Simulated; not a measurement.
# Ho3PtGe3, PBE: a self-consistent calculation at fixed positions

Program: an electronic-structure code (development build), plane waves with its own PAW datasets. The system is an isolated atom, molecule or cluster in a periodic box.

## Input

Lengths are in Å, energies in eV and positions fractional. Keys for the starting density, mixing and convergence are left out.

```yaml
crystal:
  lattice:
    - [15.825729, 0.0, 0.0]
    - [0.0, 15.337156, 0.0]
    - [0.0, 0.0, 13.400812]
  atoms:
    - { symbol: Ho, position: [0.547975466, 0.359479276, 0.573342696] }
    - { symbol: Ho, position: [0.607452027, 0.597811989, 0.411422075] }
    - { symbol: Pt, position: [0.499563954, 0.500965352, 0.50168163] }
    - { symbol: Ge, position: [0.651618597, 0.458083299, 0.486081471] }
    - { symbol: Ge, position: [0.402905071, 0.401507934, 0.588577925] }
    - { symbol: Ge, position: [0.451973781, 0.640520724, 0.432159928] }
    - { symbol: Ho, position: [0.348381403, 0.544851449, 0.519278331] }
kpoints:
  mp_grid: { grid: [1, 1, 1], shift: [0.0, 0.0, 0.0] }
magnetization:
  spin_polarized: false
scf:
  occupations: { method: fermi_dirac }
  lower_state_search: "off"
hamiltonian:
  pseudopotentials: { kind: paw }
  xc: pbe
total_charge: 1
basis:
  ecutwfc: 420
```

## Result

- Free energy: -59347.3215 eV per cell, -8478.1888 eV per atom (its zero depends on the PAW datasets)
- Energy extrapolated to zero smearing: -59346.3262 eV per cell
- Valence electrons: 122
- k-points at the start of the run: 1
- Spin: not polarised

Electrons near each atom are the smooth valence density's integral over a sphere (radii in Å: Ho 1.40, Pt 1.40, Ge 1.40). The spheres may overlap, only waves up to 11 Å⁻¹ are summed, and the values aren't ionic charges.

| Atom | Electrons |
|---|---|
| Ho 1 | 19.36 |
| Ho 2 | 19.27 |
| Pt 3 | 17.47 |
| Ge 4 | 13.09 |
| Ge 5 | 13.17 |
| Ge 6 | 13.08 |
| Ho 7 | 19.31 |

Long-wave Fourier components of the smooth valence density, as its integral over the cell times exp(-iG·r), in electrons:

| h k l | d, Å | Re | Im |
|---|---|---|---|
| 1 0 0 | 15.826 | -97.3 | 1.27 |
| 0 1 0 | 15.337 | -99.9 | 0.74 |
| 0 0 1 | 13.401 | -110 | 1.31 |
| 1 1 0 | 11.014 | 81.6 | 0.60 |
| 1 -1 0 | 11.014 | 74.9 | -0.97 |
| 1 0 1 | 10.227 | 96.8 | -2.08 |
| 1 0 -1 | 10.227 | 78.5 | 1.11 |
| 0 1 1 | 10.091 | 111 | -1.55 |
| 0 1 -1 | 10.091 | 71.1 | -0.13 |
| 1 1 1 | 8.509 | -102 | 2.07 |
| 1 1 -1 | 8.509 | -49.2 | -3.96 |
| 1 -1 1 | 8.509 | -57.8 | -1.05 |
| 1 -1 -1 | 8.509 | -76.0 | 1.35 |
| 2 0 0 | 7.913 | 42.0 | -3.56 |

This state isn't known to be the ground state.
